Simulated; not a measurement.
# Cu2Se2IFeO2, PBEsol: a self-consistent calculation at fixed positions

Program: an electronic-structure code (development build), plane waves with its own PAW datasets. The cell is a crystal's, with a point defect. It was generated, and needn't be a real material.

## Input

Lengths are in Å, energies in eV and positions fractional. Keys for the starting density, mixing and convergence are left out.

```yaml
crystal:
  lattice:
    - [4.3298, -0.074797, -0.096256]
    - [-0.074797, 4.500989, -0.012255]
    - [-0.217728, -0.027719, 9.862854]
  atoms:
    - { symbol: Cu, position: [0.730835, 0.268549, 0.498192] }
    - { symbol: Cu, position: [0.262708, 0.765162, 0.497388] }
    - { symbol: Se, position: [0.257968, 0.256747, 0.331665] }
    - { symbol: Se, position: [0.722069, 0.748273, 0.6595] }
    - { symbol: I, position: [0.251118, 0.744433, 0.996167] }
    - { symbol: Fe, position: [0.745202, 0.287207, 0.002256] }
    - { symbol: O, position: [0.251198, 0.26263, 0.906146] }
    - { symbol: O, position: [0.72666, 0.727977, 0.069391] }
kpoints:
  mp_grid: { grid: [4, 4, 2], shift: [0.5, 0.5, 0.5] }
magnetization:
  spin_polarized: false
scf:
  occupations: { method: fermi_dirac }
  lower_state_search: "off"
hamiltonian:
  pseudopotentials: { kind: paw }
  xc: pbesol
basis:
  ecutwfc: 420
```

## Result

- Free energy: -37018.3477 eV per cell, -4627.2935 eV per atom (its zero depends on the PAW datasets)
- Energy extrapolated to zero smearing: -37018.1010 eV per cell
- Valence electrons: 115
- k-points at the start of the run: 16
- Spin: not polarised

Electrons near each atom are the smooth valence density's integral over a sphere (radii in Å: Cu 1.40, Se 1.40, I 1.40, Fe 1.40, O 0.95). The spheres may overlap, only waves up to 11 Å⁻¹ are summed, and the values aren't ionic charges.

| Atom | Electrons |
|---|---|
| Cu 1 | 18.08 |
| Cu 2 | 18.09 |
| Se 3 | 14.72 |
| Se 4 | 14.74 |
| I 5 | 14.86 |
| Fe 6 | 15.02 |
| O 7 | 5.37 |
| O 8 | 5.46 |

Long-wave Fourier components of the smooth valence density, as its integral over the cell times exp(-iG·r), in electrons:

| h k l | d, Å | Re | Im |
|---|---|---|---|
| 0 0 1 | 9.855 | -11.2 | 0.01 |
| 0 0 2 | 4.928 | 53.7 | 1.35 |
| 0 1 0 | 4.499 | -5.80 | -0.10 |
| 1 0 0 | 4.325 | -7.52 | 0.18 |
| 0 1 -1 | 4.103 | 13.4 | -1.08 |
| 0 1 1 | 4.082 | -20.9 | -0.20 |
| 1 0 -1 | 4.027 | 19.7 | 1.55 |
| 1 0 1 | 3.897 | -12.3 | -0.31 |
| 0 1 -2 | 3.334 | -30.9 | 1.57 |
| 1 0 -2 | 3.325 | -31.7 | 1.77 |
| 0 1 2 | 3.312 | 23.3 | 1.36 |
| 0 0 3 | 3.285 | 15.4 | 0.98 |
| 1 0 2 | 3.181 | 25.5 | 5.23 |
| 1 -1 0 | 3.172 | -19.6 | -4.29 |

This state isn't known to be the ground state.
